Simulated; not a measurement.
# CsFe2Sb2, PBE: a self-consistent calculation at fixed positions

Program: an electronic-structure code (development build), plane waves with its own PAW datasets. The cell is strained, with displaced atoms. It was generated, and needn't be a real material.

## Input

Lengths are in Å, energies in eV and positions fractional. Keys for the starting density, mixing and convergence are left out.

```yaml
crystal:
  lattice:
    - [0.00395, 4.063392, 0.086676]
    - [4.055578, 0.00395, 0.016369]
    - [1.999952, 1.875813, -7.264968]
  atoms:
    - { symbol: Cs, position: [0.032308, 0.992954, 0.018422] }
    - { symbol: Fe, position: [0.759346, 0.261819, 0.508301] }
    - { symbol: Fe, position: [0.240347, 0.749299, 0.500143] }
    - { symbol: Sb, position: [0.381249, 0.367599, 0.251086] }
    - { symbol: Sb, position: [0.624128, 0.632894, 0.749608] }
kpoints:
  mp_grid: { grid: [5, 5, 3], shift: [0.5, 0.5, 0.5] }
magnetization:
  spin_polarized: false
scf:
  occupations: { method: fermi_dirac }
  lower_state_search: "off"
hamiltonian:
  pseudopotentials: { kind: paw }
  xc: pbe
basis:
  ecutwfc: 420
```

## Result

- Free energy: -27598.5067 eV per cell, -5519.7013 eV per atom (its zero depends on the PAW datasets)
- Energy extrapolated to zero smearing: -27598.3686 eV per cell
- Valence electrons: 71
- k-points at the start of the run: 38
- Spin: not polarised

Electrons near each atom are the smooth valence density's integral over a sphere (radii in Å: Cs 1.40, Fe 1.40, Sb 1.40). The spheres may overlap, only waves up to 11 Å⁻¹ are summed, and the values aren't ionic charges.

| Atom | Electrons |
|---|---|
| Cs 1 | 6.79 |
| Fe 2 | 15.38 |
| Fe 3 | 15.38 |
| Sb 4 | 13.18 |
| Sb 5 | 13.17 |

Long-wave Fourier components of the smooth valence density, as its integral over the cell times exp(-iG·r), in electrons:

| h k l | d, Å | Re | Im |
|---|---|---|---|
| 0 0 1 | 7.311 | -23.0 | -0.04 |
| 1 0 0 | 3.957 | -9.52 | -0.67 |
| 0 1 0 | 3.916 | -10.9 | 0.26 |
| 0 1 1 | 3.900 | -9.56 | -0.36 |
| 1 0 1 | 3.870 | -12.6 | -1.07 |
| 0 0 2 | 3.656 | 8.55 | -2.19 |
| 1 0 -1 | 3.188 | 15.4 | -0.51 |
| 0 1 -1 | 3.130 | 17.1 | 0.51 |
| 0 1 2 | 3.105 | 13.3 | -0.46 |
| 1 0 2 | 3.056 | 18.4 | -1.69 |
| 1 1 1 | 2.872 | -2.24 | 0.26 |
| 1 -1 0 | 2.867 | -2.47 | -1.72 |
| 1 1 0 | 2.706 | 23.2 | -1.09 |
| 1 -1 -1 | 2.692 | 24.7 | 1.01 |

This state isn't known to be the ground state.
